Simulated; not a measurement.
# Ce2O6B2, r2SCAN: a self-consistent calculation at fixed positions

Program: an electronic-structure code (development build), plane waves with its own PAW datasets. The cell is strained, with displaced atoms. It was generated, and needn't be a real material.

## Input

Lengths are in Å, energies in eV and positions fractional. Keys for the starting density, mixing and convergence are left out.

```yaml
crystal:
  lattice:
    - [6.207175, 0.157738, -0.023323]
    - [0.126629, 4.95425, 0.025294]
    - [-1.239989, -0.011446, 3.966531]
  atoms:
    - { symbol: Ce, position: [0.772138, 0.255403, 0.602964] }
    - { symbol: Ce, position: [0.223987, 0.735269, 0.380404] }
    - { symbol: O, position: [0.375596, 0.254043, 0.311259] }
    - { symbol: O, position: [0.624969, 0.750132, 0.687366] }
    - { symbol: B, position: [0.211083, 0.250956, 0.995942] }
    - { symbol: B, position: [0.780932, 0.743524, 0.992889] }
    - { symbol: O, position: [0.181123, 0.018717, 0.839171] }
    - { symbol: O, position: [0.820884, 0.515841, 0.143436] }
    - { symbol: O, position: [0.822701, 0.979902, 0.158354] }
    - { symbol: O, position: [0.182955, 0.479378, 0.860596] }
kpoints:
  mp_grid: { grid: [3, 4, 5], shift: [0.5, 0.0, 0.5] }
magnetization:
  spin_polarized: false
scf:
  occupations: { method: fermi_dirac, width: 0.0102 }
  lower_state_search: standard
hamiltonian:
  pseudopotentials: { kind: paw }
  xc: r2scan
basis:
  ecutwfc: 500
```

## Result

- Free energy: -16917.7827 eV per cell, -1691.7783 eV per atom (its zero depends on the PAW datasets)
- Energy extrapolated to zero smearing: -16917.7795 eV per cell
- Valence electrons: 66
- k-points at the start of the run: 31
- Spin: not polarised

Electrons near each atom are the smooth valence density's integral over a sphere (radii in Å: Ce 1.40, O 0.95, B 1.15). The spheres may overlap, only waves up to 11 Å⁻¹ are summed, and the values aren't ionic charges.

| Atom | Electrons |
|---|---|
| Ce 1 | 9.23 |
| Ce 2 | 9.23 |
| O 3 | 5.89 |
| O 4 | 5.93 |
| B 5 | 6.28 |
| B 6 | 6.21 |
| O 7 | 5.97 |
| O 8 | 6.03 |
| O 9 | 5.94 |
| O 10 | 6.05 |

Long-wave Fourier components of the smooth valence density, as the integral over the cell of the density times exp(-iG·r), in electrons:

| h k l | d, Å | Re | Im |
|---|---|---|---|
| 1 0 0 | 5.912 | 5.28 | -0.05 |
| 0 1 0 | 4.949 | -1.22 | -0.16 |
| 0 0 1 | 3.962 | 1.44 | -0.46 |
| 1 1 0 | 3.895 | 0.04 | 0.46 |
| 1 0 -1 | 3.877 | 6.98 | -0.23 |
| 1 -1 0 | 3.702 | 0.37 | 0.30 |
| 0 1 1 | 3.109 | -1.04 | 0.68 |
| 1 1 -1 | 3.088 | -17.4 | 0.29 |
| 0 1 -1 | 3.077 | 0.23 | -0.22 |
| 1 -1 -1 | 3.017 | 14.4 | -0.54 |
| 2 0 0 | 2.956 | -22.2 | -0.04 |
| 1 0 1 | 2.910 | 8.13 | -0.66 |
| 2 0 -1 | 2.811 | -19.9 | 0.20 |
| 2 1 0 | 2.597 | 8.82 | 0.02 |

This state isn't known to be the ground state. Spin polarisation was switched off, and a magnetic state may lie much lower.
